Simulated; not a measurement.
# Sn4Co2, r2SCAN: a self-consistent calculation at fixed positions

Program: an electronic-structure code (development build), plane waves with its own PAW datasets. The cell is disordered. It was generated, and needn't be a real material.

## Input

Lengths are in Å, energies in eV and positions fractional. Keys for the starting density, mixing and convergence are left out.

```yaml
crystal:
  lattice:
    - [4.532114, 0.08894, 1.369072]
    - [-0.280554, 4.886857, 0.345224]
    - [0.498938, -0.179215, 5.381286]
  atoms:
    - { symbol: Sn, position: [0.526249, 0.608513, 0.178027] }
    - { symbol: Sn, position: [0.189271, 0.676972, 0.777143] }
    - { symbol: Sn, position: [0.79977, 0.198816, 0.7684] }
    - { symbol: Sn, position: [0.934236, 0.791497, 0.399345] }
    - { symbol: Co, position: [0.189449, 0.193022, 0.026015] }
    - { symbol: Co, position: [0.395646, 0.133938, 0.468042] }
kpoints:
  mp_grid: { grid: [4, 4, 4], shift: [0.0, 0.0, 0.0] }
magnetization:
  spin_polarized: false
scf:
  occupations: { method: fermi_dirac }
  lower_state_search: "off"
hamiltonian:
  pseudopotentials: { kind: paw }
  xc: r2scan
basis:
  ecutwfc: 500
```

## Result

- Free energy: -34413.3093 eV per cell, -5735.5516 eV per atom (its zero depends on the PAW datasets)
- Energy extrapolated to zero smearing: -34413.2241 eV per cell
- Valence electrons: 90
- k-points at the start of the run: 36
- Spin: not polarised

Electrons near each atom are the smooth valence density's integral over a sphere (radii in Å: Sn 1.40, Co 1.39). The spheres may overlap, only waves up to 11 Å⁻¹ are summed, and the values aren't ionic charges.

| Atom | Electrons |
|---|---|
| Sn 1 | 12.37 |
| Sn 2 | 12.37 |
| Sn 3 | 12.32 |
| Sn 4 | 12.45 |
| Co 5 | 16.49 |
| Co 6 | 16.46 |

Long-wave Fourier components of the smooth valence density, as its integral over the cell times exp(-iG·r), in electrons:

| h k l | d, Å | Re | Im |
|---|---|---|---|
| 0 0 1 | 5.008 | -0.84 | -0.06 |
| 0 1 0 | 4.902 | 8.19 | -8.28 |
| 1 0 0 | 4.387 | 0.23 | -16.4 |
| 1 0 1 | 4.167 | 5.24 | 4.15 |
| 0 1 1 | 3.576 | -2.58 | -5.59 |
| 0 1 -1 | 3.434 | -16.3 | -8.09 |
| 1 -1 0 | 3.319 | 9.63 | -9.63 |
| 1 1 0 | 3.222 | -3.79 | 2.17 |
| 1 1 1 | 3.184 | 0.46 | -5.65 |
| 1 -1 1 | 3.166 | 2.11 | -6.02 |
| 1 0 -1 | 2.816 | 6.23 | -15.2 |
| 1 0 2 | 2.645 | -4.56 | -8.88 |
| 0 0 2 | 2.504 | 6.02 | 5.83 |
| 1 -1 -1 | 2.487 | 16.2 | 39.2 |

This state isn't known to be the ground state.
